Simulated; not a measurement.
# IrO4Gd2, PBE: a self-consistent calculation at fixed positions

Program: an electronic-structure code (development build), plane waves with its own PAW datasets. The cell is a known structure type with other elements put in, then strained and with its atoms displaced. It was generated, and needn't be a real material.

## Input

Lengths are in Å, energies in eV and positions fractional. Keys for the starting density, mixing and convergence are left out.

```yaml
crystal:
  lattice:
    - [-0.0377, 4.008259, 0.126687]
    - [3.767345, -0.0377, -0.103075]
    - [2.02211, 1.791961, -5.766195]
  atoms:
    - { symbol: Ir, position: [0.027863, 0.026286, 0.971761] }
    - { symbol: O, position: [0.497141, 0.01026, 0.984379] }
    - { symbol: O, position: [0.995938, 0.535577, 0.98058] }
    - { symbol: O, position: [0.75089, 0.220015, 0.495884] }
    - { symbol: O, position: [0.231693, 0.763326, 0.512353] }
    - { symbol: Gd, position: [0.376856, 0.342485, 0.287799] }
    - { symbol: Gd, position: [0.618744, 0.593766, 0.712899] }
kpoints:
  mp_grid: { grid: [5, 5, 3], shift: [0.0, 0.0, 0.5] }
magnetization:
  spin_polarized: false
scf:
  occupations: { method: fermi_dirac }
  lower_state_search: "off"
hamiltonian:
  pseudopotentials: { kind: paw }
  xc: pbe
basis:
  ecutwfc: 420
```

## Result

- Free energy: -32860.3214 eV per cell, -4694.3316 eV per atom (its zero depends on the PAW datasets)
- Energy extrapolated to zero smearing: -32859.6056 eV per cell
- Valence electrons: 77
- k-points at the start of the run: 38
- Spin: not polarised

Electrons near each atom are the smooth valence density's integral over a sphere (radii in Å: Ir 1.40, O 0.95, Gd 1.40). The spheres may overlap, only waves up to 11 Å⁻¹ are summed, and the values aren't ionic charges.

| Atom | Electrons |
|---|---|
| Ir 1 | 16.73 |
| O 2 | 5.81 |
| O 3 | 5.87 |
| O 4 | 5.69 |
| O 5 | 5.69 |
| Gd 6 | 16.01 |
| Gd 7 | 16.12 |

Long-wave Fourier components of the smooth valence density, as its integral over the cell times exp(-iG·r), in electrons:

| h k l | d, Å | Re | Im |
|---|---|---|---|
| 0 0 1 | 5.763 | 6.86 | 4.10 |
| 1 0 0 | 3.858 | -5.77 | -2.29 |
| 1 0 1 | 3.707 | -0.68 | 0.02 |
| 0 1 1 | 3.635 | -2.70 | -1.81 |
| 0 1 0 | 3.522 | -3.74 | -4.42 |
| 0 0 2 | 2.881 | 7.65 | 4.75 |
| 1 0 -1 | 2.865 | 24.8 | -3.11 |
| 1 -1 0 | 2.764 | 11.8 | -5.14 |
| 0 1 2 | 2.763 | 29.1 | 5.78 |
| 1 1 1 | 2.719 | 10.5 | 1.83 |
| 1 0 2 | 2.686 | 26.3 | 1.95 |
| 0 1 -1 | 2.619 | 22.9 | 0.98 |
| 1 -1 -1 | 2.578 | 4.64 | -1.14 |
| 1 1 0 | 2.463 | 8.08 | -0.84 |

This state isn't known to be the ground state.
